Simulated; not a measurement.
# F2O2KI, r2SCAN: a self-consistent calculation at fixed positions

Program: an electronic-structure code (development build), plane waves with its own PAW datasets. The cell is a known structure type with other elements put in, at an estimated volume. It was generated, and needn't be a real material.

## Input

Lengths are in Å, energies in eV and positions fractional. Keys for the starting density, mixing and convergence are left out.

```yaml
crystal:
  lattice:
    - [1.391334, -4.250498, 0.0]
    - [0.0, 2.352962, -3.803436]
    - [5.796942, 4.250498, 0.0]
  atoms:
    - { symbol: F, position: [0.356, 0.644, 0.068] }
    - { symbol: F, position: [0.644, 0.356, 0.932] }
    - { symbol: O, position: [0.102, 0.898, 0.306] }
    - { symbol: O, position: [0.898, 0.102, 0.694] }
    - { symbol: K, position: [0.5, 0.5, 0.5] }
    - { symbol: I, position: [0.0, 0.0, 0.0] }
kpoints:
  mp_grid: { grid: [5, 5, 3], shift: [0.5, 0.5, 0.0] }
magnetization:
  spin_polarized: false
scf:
  occupations: { method: fermi_dirac }
  lower_state_search: "off"
hamiltonian:
  pseudopotentials: { kind: paw }
  xc: r2scan
basis:
  ecutwfc: 500
```

## Result

- Free energy: -11821.3447 eV per cell, -1970.2241 eV per atom (its zero depends on the PAW datasets)
- Energy extrapolated to zero smearing: -11821.3405 eV per cell
- Valence electrons: 52
- k-points at the start of the run: 24
- Spin: not polarised

Electrons near each atom are the smooth valence density's integral over a sphere (radii in Å: F 0.96, O 0.95, K 1.40, I 1.40). The spheres may overlap, only waves up to 11 Å⁻¹ are summed, and the values aren't ionic charges.

| Atom | Electrons |
|---|---|
| F 1 | 6.61 |
| F 2 | 6.61 |
| O 3 | 5.47 |
| O 4 | 5.47 |
| K 5 | 7.81 |
| I 6 | 14.64 |

Long-wave Fourier components of the smooth valence density, as its integral over the cell times exp(-iG·r), in electrons:

| h k l | d, Å | Re | Im |
|---|---|---|---|
| 0 0 1 | 6.708 | 15.2 | 0.00 |
| 1 -1 -1 | 3.803 | 6.11 | 0.00 |
| 0 1 0 | 3.803 | 6.11 | 0.00 |
| 1 0 0 | 3.803 | 6.11 | 0.00 |
| 0 1 1 | 3.615 | 17.1 | 0.00 |
| 1 -1 0 | 3.615 | 17.1 | 0.00 |
| 1 0 -1 | 3.615 | 17.1 | 0.00 |
| 0 0 2 | 3.354 | 16.4 | 0.00 |
| 0 1 -1 | 3.069 | -2.27 | 0.00 |
| 1 0 1 | 3.069 | -2.27 | 0.00 |
| 1 -1 -2 | 3.069 | -2.27 | 0.00 |
| 0 1 2 | 2.791 | -1.95 | 0.00 |
| 1 -1 1 | 2.791 | -1.95 | 0.00 |
| 1 0 -2 | 2.791 | -1.95 | 0.00 |

This state isn't known to be the ground state.
